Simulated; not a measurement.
# Ti6Ge6Dy6, PBE: a self-consistent calculation at fixed positions

Program: an electronic-structure code (development build), plane waves with its own PAW datasets. The cell is a slab in vacuum. It was generated, and needn't be a real material.

## Input

Lengths are in Å, energies in eV and positions fractional. Keys for the starting density, mixing and convergence are left out.

```yaml
crystal:
  lattice:
    - [7.557325, 0.0, 0.0]
    - [-0.02516, 4.060733, 0.0]
    - [0.0, 0.0, 23.874186]
  atoms:
    - { symbol: Ti, position: [0.03682, 0.815974, 0.133552] }
    - { symbol: Ti, position: [0.003033, 0.703282, 0.289669] }
    - { symbol: Ti, position: [0.003817, 0.679787, 0.467578] }
    - { symbol: Ti, position: [0.000881, 0.21922, 0.050759] }
    - { symbol: Ti, position: [0.989916, 0.244198, 0.213159] }
    - { symbol: Ti, position: [0.98296, 0.359404, 0.381683] }
    - { symbol: Ge, position: [0.242638, 0.241594, 0.125262] }
    - { symbol: Ge, position: [0.278109, 0.369488, 0.303296] }
    - { symbol: Ge, position: [0.210982, 0.237005, 0.465328] }
    - { symbol: Ge, position: [0.715772, 0.694593, 0.029769] }
    - { symbol: Ge, position: [0.730631, 0.802293, 0.213378] }
    - { symbol: Ge, position: [0.706098, 0.793991, 0.383321] }
    - { symbol: Dy, position: [0.670726, 0.239087, 0.126111] }
    - { symbol: Dy, position: [0.62078, 0.309863, 0.299619] }
    - { symbol: Dy, position: [0.632143, 0.222878, 0.47303] }
    - { symbol: Dy, position: [0.355899, 0.712043, 0.040943] }
    - { symbol: Dy, position: [0.28312, 0.772903, 0.2216] }
    - { symbol: Dy, position: [0.287748, 0.796429, 0.387635] }
kpoints:
  mp_grid: { grid: [3, 5, 1], shift: [0.5, 0.5, 0.0] }
magnetization:
  spin_polarized: false
scf:
  occupations: { method: fermi_dirac }
  lower_state_search: "off"
hamiltonian:
  pseudopotentials: { kind: paw }
  xc: pbe
basis:
  ecutwfc: 420
```

## Result

- Free energy: -104379.6141 eV per cell, -5798.8674 eV per atom (its zero depends on the PAW datasets)
- Energy extrapolated to zero smearing: -104377.2265 eV per cell
- Valence electrons: 276
- k-points at the start of the run: 8
- Spin: not polarised

Electrons near each atom are the smooth valence density's integral over a sphere (radii in Å: Ti 1.40, Ge 1.40, Dy 1.40). The spheres may overlap, only waves up to 11 Å⁻¹ are summed, and the values aren't ionic charges.

| Atom | Electrons |
|---|---|
| Ti 1 | 11.10 |
| Ti 2 | 11.06 |
| Ti 3 | 10.92 |
| Ti 4 | 10.76 |
| Ti 5 | 11.00 |
| Ti 6 | 10.99 |
| Ge 7 | 13.30 |
| Ge 8 | 13.37 |
| Ge 9 | 13.18 |
| Ge 10 | 12.79 |
| Ge 11 | 13.07 |
| Ge 12 | 12.99 |
| Dy 13 | 17.93 |
| Dy 14 | 17.98 |
| Dy 15 | 17.87 |
| Dy 16 | 17.92 |
| Dy 17 | 18.18 |
| Dy 18 | 18.13 |

Long-wave Fourier components of the smooth valence density, as the integral over the cell of the density times exp(-iG·r), in electrons:

| h k l | d, Å | Re | Im |
|---|---|---|---|
| 0 0 1 | 23.874 | -7.28 | -171 |
| 0 0 2 | 11.937 | 6.55 | 2.46 |
| 0 0 3 | 7.958 | -3.80 | -55.3 |
| 1 0 0 | 7.557 | 5.33 | -9.41 |
| 1 0 1 | 7.205 | -10.5 | -3.94 |
| 1 0 -1 | 7.205 | 6.43 | 8.64 |
| 1 0 2 | 6.385 | -1.87 | -1.01 |
| 1 0 -2 | 6.385 | -8.28 | 7.96 |
| 0 0 4 | 5.968 | 11.5 | -0.38 |
| 1 0 3 | 5.480 | -17.3 | -3.52 |
| 1 0 -3 | 5.480 | -10.2 | -0.78 |
| 0 0 5 | 4.775 | -5.60 | -40.8 |
| 1 0 4 | 4.684 | -5.35 | 16.9 |
| 1 0 -4 | 4.684 | -5.71 | -11.9 |

This state isn't known to be the ground state. Spin polarisation was switched off, and a magnetic state may lie much lower.
